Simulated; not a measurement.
# Ba3MgNb2O9, r2SCAN: a self-consistent calculation at fixed positions

Program: an electronic-structure code (development build), plane waves with its own PAW datasets. The cell matches entry 4000398 of the Crystallography Open Database, at 0.980 times its volume per atom.

## Input

Lengths are in Å, energies in eV and positions fractional. Keys for the starting density, mixing and convergence are left out.

```yaml
crystal:
  lattice:
    - [5.736209, 0.0, 0.0]
    - [-2.868105, 4.967705, 0.0]
    - [0.0, 0.0, 7.039476]
  atoms:
    - { symbol: Ba, position: [0.33333, 0.66667, 0.66814] }
    - { symbol: Ba, position: [0.66667, 0.33333, 0.33186] }
    - { symbol: Ba, position: [0.0, 0.0, 0.0] }
    - { symbol: Mg, position: [0.0, 0.0, 0.5] }
    - { symbol: Nb, position: [0.33333, 0.66667, 0.17921] }
    - { symbol: Nb, position: [0.66667, 0.33333, 0.82079] }
    - { symbol: O, position: [0.5, 0.0, 0.0] }
    - { symbol: O, position: [0.0, 0.5, 0.0] }
    - { symbol: O, position: [0.5, 0.5, 0.0] }
    - { symbol: O, position: [0.17061, 0.34122, 0.3257] }
    - { symbol: O, position: [0.65878, 0.82939, 0.3257] }
    - { symbol: O, position: [0.17061, 0.82939, 0.3257] }
    - { symbol: O, position: [0.34122, 0.17061, 0.6743] }
    - { symbol: O, position: [0.82939, 0.65878, 0.6743] }
    - { symbol: O, position: [0.82939, 0.17061, 0.6743] }
kpoints:
  mp_grid: { grid: [4, 4, 3], shift: [0.0, 0.0, 0.5] }
magnetization:
  spin_polarized: false
scf:
  occupations: { method: fermi_dirac, width: 0.0401 }
  lower_state_search: "off"
hamiltonian:
  pseudopotentials: { kind: paw }
  xc: r2scan
basis:
  ecutwfc: 500
```

## Result

- Free energy: -34089.0580 eV per cell, -2272.6039 eV per atom (its zero depends on the PAW datasets)
- Energy extrapolated to zero smearing: -34089.0580 eV per cell
- Valence electrons: 120
- k-points at the start of the run: 9
- Spin: not polarised

Electrons near each atom are the smooth valence density's integral over a sphere (radii in Å: Ba 1.40, Mg 1.40, Nb 1.40, O 0.95). The spheres may overlap, only waves up to 11 Å⁻¹ are summed, and the values aren't ionic charges.

| Atom | Electrons |
|---|---|
| Ba 1 | 7.41 |
| Ba 2 | 7.41 |
| Ba 3 | 7.42 |
| Mg 4 | 9.61 |
| Nb 5 | 12.10 |
| Nb 6 | 12.10 |
| O 7 | 5.78 |
| O 8 | 5.78 |
| O 9 | 5.78 |
| O 10 | 5.78 |
| O 11 | 5.78 |
| O 12 | 5.78 |
| O 13 | 5.78 |
| O 14 | 5.78 |
| O 15 | 5.78 |

Long-wave Fourier components of the smooth valence density, as its integral over the cell times exp(-iG·r), in electrons:

| h k l | d, Å | Re | Im |
|---|---|---|---|
| 0 0 1 | 7.040 | 2.03 | 0.00 |
| 0 1 0 | 4.968 | -2.15 | 0.00 |
| 1 0 0 | 4.968 | -2.15 | 0.00 |
| 1 -1 0 | 4.968 | -2.15 | 0.00 |
| 0 1 1 | 4.059 | 3.02 | 0.00 |
| 0 1 -1 | 4.059 | -24.9 | 0.00 |
| 1 0 1 | 4.059 | -24.9 | 0.00 |
| 1 0 -1 | 4.059 | 3.02 | 0.00 |
| 1 -1 1 | 4.059 | 3.02 | 0.00 |
| 1 -1 -1 | 4.059 | -24.9 | 0.00 |
| 0 0 2 | 3.520 | -4.73 | 0.00 |
| 0 1 2 | 2.872 | 15.7 | 0.00 |
| 0 1 -2 | 2.872 | 2.69 | 0.00 |
| 1 0 2 | 2.872 | 2.69 | 0.00 |

This state isn't known to be the ground state.
